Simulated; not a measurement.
# K6B2As4, r2SCAN: a self-consistent calculation at fixed positions

Program: an electronic-structure code (development build), plane waves with its own PAW datasets. The cell is a slab in vacuum. It was generated, and needn't be a real material.

## Input

Lengths are in Å, energies in eV and positions fractional. Keys for the starting density, mixing and convergence are left out.

```yaml
crystal:
  lattice:
    - [9.282938, 0.0, 0.0]
    - [-3.247127, -8.608586, 0.0]
    - [0.0, 0.0, 20.54278868]
  atoms:
    - { symbol: K, position: [0.485455, 0.312374, 0.45927965] }
    - { symbol: K, position: [0.01444, 0.897592, 0.45877914] }
    - { symbol: K, position: [0.519233, 0.901659, 0.4137705] }
    - { symbol: K, position: [0.985631, 0.315956, 0.41680529] }
    - { symbol: B, position: [0.243337, 0.109305, 0.558754] }
    - { symbol: B, position: [0.753761, 0.605143, 0.53323107] }
    - { symbol: K, position: [0.2511, 0.612505, 0.50512057] }
    - { symbol: K, position: [0.747498, 0.106435, 0.5862295] }
    - { symbol: As, position: [0.350966, 0.974, 0.55739773] }
    - { symbol: As, position: [0.144395, 0.231336, 0.55637324] }
    - { symbol: As, position: [0.63983, 0.72686, 0.53401006] }
    - { symbol: As, position: [0.850397, 0.481171, 0.53399801] }
kpoints:
  mp_grid: { grid: [2, 2, 1], shift: [0.0, 0.5, 0.0] }
magnetization:
  spin_polarized: false
scf:
  occupations: { method: fermi_dirac }
  lower_state_search: "off"
hamiltonian:
  pseudopotentials: { kind: paw }
  xc: r2scan
efield:
  axis: 3
  dipole_correction: true
basis:
  ecutwfc: 500
```

## Result

- Free energy: -29025.6806 eV per cell, -2418.8067 eV per atom (its zero depends on the PAW datasets)
- Energy extrapolated to zero smearing: -29025.5477 eV per cell
- Valence electrons: 120
- k-points at the start of the run: 2
- Spin: not polarised

Electrons near each atom are the smooth valence density's integral over a sphere (radii in Å: K 1.40, B 1.15, As 1.40). The spheres may overlap, only waves up to 11 Å⁻¹ are summed, and the values aren't ionic charges.

| Atom | Electrons |
|---|---|
| K 1 | 7.81 |
| K 2 | 7.81 |
| K 3 | 7.81 |
| K 4 | 7.81 |
| B 5 | 3.32 |
| B 6 | 3.42 |
| K 7 | 7.82 |
| K 8 | 7.80 |
| As 9 | 14.23 |
| As 10 | 14.47 |
| As 11 | 14.30 |
| As 12 | 14.47 |

Long-wave Fourier components of the smooth valence density, as its integral over the cell times exp(-iG·r), in electrons:

| h k l | d, Å | Re | Im |
|---|---|---|---|
| 0 0 1 | 20.543 | -111 | 10.1 |
| 0 0 2 | 10.271 | 88.1 | -19.6 |
| 1 0 0 | 8.686 | -0.36 | -0.06 |
| 0 1 0 | 8.609 | 6.29 | -4.46 |
| 1 0 1 | 8.000 | 0.63 | 0.27 |
| 1 0 -1 | 8.000 | -0.09 | 0.26 |
| 0 1 1 | 7.940 | -1.84 | 5.58 |
| 0 1 -1 | 7.940 | -6.18 | 0.03 |
| 1 -1 0 | 7.601 | -2.30 | 2.26 |
| 1 -1 1 | 7.128 | 3.37 | 1.31 |
| 1 -1 -1 | 7.128 | -1.60 | -2.44 |
| 0 0 3 | 6.848 | -57.2 | 27.3 |
| 1 0 2 | 6.632 | -0.76 | -0.63 |
| 1 0 -2 | 6.632 | 0.67 | -0.76 |

This state isn't known to be the ground state.
